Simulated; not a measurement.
# Er2Ru2Al4, PBE: a self-consistent calculation at fixed positions

Program: an electronic-structure code (development build), plane waves with its own PAW datasets. The cell is a known structure type with other elements put in, then strained and with its atoms displaced. It was generated, and needn't be a real material.

## Input

Lengths are in Å, energies in eV and positions fractional. Keys for the starting density, mixing and convergence are left out.

```yaml
crystal:
  lattice:
    - [3.975801, -0.005028, -0.005437]
    - [1.994053, -4.897179, 0.013273]
    - [0.009182, 0.022069, -6.731123]
  atoms:
    - { symbol: Er, position: [0.43316, 0.13252, 0.728051] }
    - { symbol: Er, position: [0.564259, 0.880006, 0.246158] }
    - { symbol: Ru, position: [0.751313, 0.554569, 0.764636] }
    - { symbol: Ru, position: [0.293407, 0.435956, 0.250876] }
    - { symbol: Al, position: [0.153219, 0.708205, 0.936481] }
    - { symbol: Al, position: [0.838802, 0.295837, 0.423696] }
    - { symbol: Al, position: [0.878213, 0.29322, 0.064617] }
    - { symbol: Al, position: [0.180212, 0.688201, 0.560013] }
kpoints:
  mp_grid: { grid: [5, 4, 3], shift: [0.5, 0.5, 0.0] }
magnetization:
  spin_polarized: false
scf:
  occupations: { method: fermi_dirac }
  lower_state_search: "off"
hamiltonian:
  pseudopotentials: { kind: paw }
  xc: pbe
basis:
  ecutwfc: 420
```

## Result

- Free energy: -38082.2044 eV per cell, -4760.2755 eV per atom (its zero depends on the PAW datasets)
- Energy extrapolated to zero smearing: -38081.6701 eV per cell
- Valence electrons: 88
- k-points at the start of the run: 30
- Spin: not polarised

Electrons near each atom are the smooth valence density's integral over a sphere (radii in Å: Er 1.40, Ru 1.40, Al 1.40). The spheres may overlap, only waves up to 11 Å⁻¹ are summed, and the values aren't ionic charges.

| Atom | Electrons |
|---|---|
| Er 1 | 20.20 |
| Er 2 | 20.22 |
| Ru 3 | 15.63 |
| Ru 4 | 15.71 |
| Al 5 | 2.62 |
| Al 6 | 2.68 |
| Al 7 | 2.68 |
| Al 8 | 2.59 |

Long-wave Fourier components of the smooth valence density, as its integral over the cell times exp(-iG·r), in electrons:

| h k l | d, Å | Re | Im |
|---|---|---|---|
| 0 0 1 | 6.731 | -0.96 | -0.47 |
| 0 1 0 | 4.895 | -0.81 | -1.81 |
| 0 1 -1 | 3.971 | -15.5 | 3.70 |
| 0 1 1 | 3.946 | 11.4 | 1.15 |
| 1 1 0 | 3.687 | -33.2 | 1.42 |
| 1 0 0 | 3.680 | -30.6 | -0.01 |
| 0 0 2 | 3.365 | -49.8 | -2.80 |
| 1 0 1 | 3.236 | -5.43 | 5.05 |
| 1 1 1 | 3.234 | 8.91 | -3.80 |
| 1 1 -1 | 3.233 | -6.73 | -0.29 |
| 1 0 -1 | 3.222 | 9.07 | -1.01 |
| 0 1 -2 | 2.782 | 0.15 | 5.69 |
| 0 1 2 | 2.765 | -5.53 | -3.67 |
| 1 2 0 | 2.525 | -1.26 | -0.06 |

This state isn't known to be the ground state.
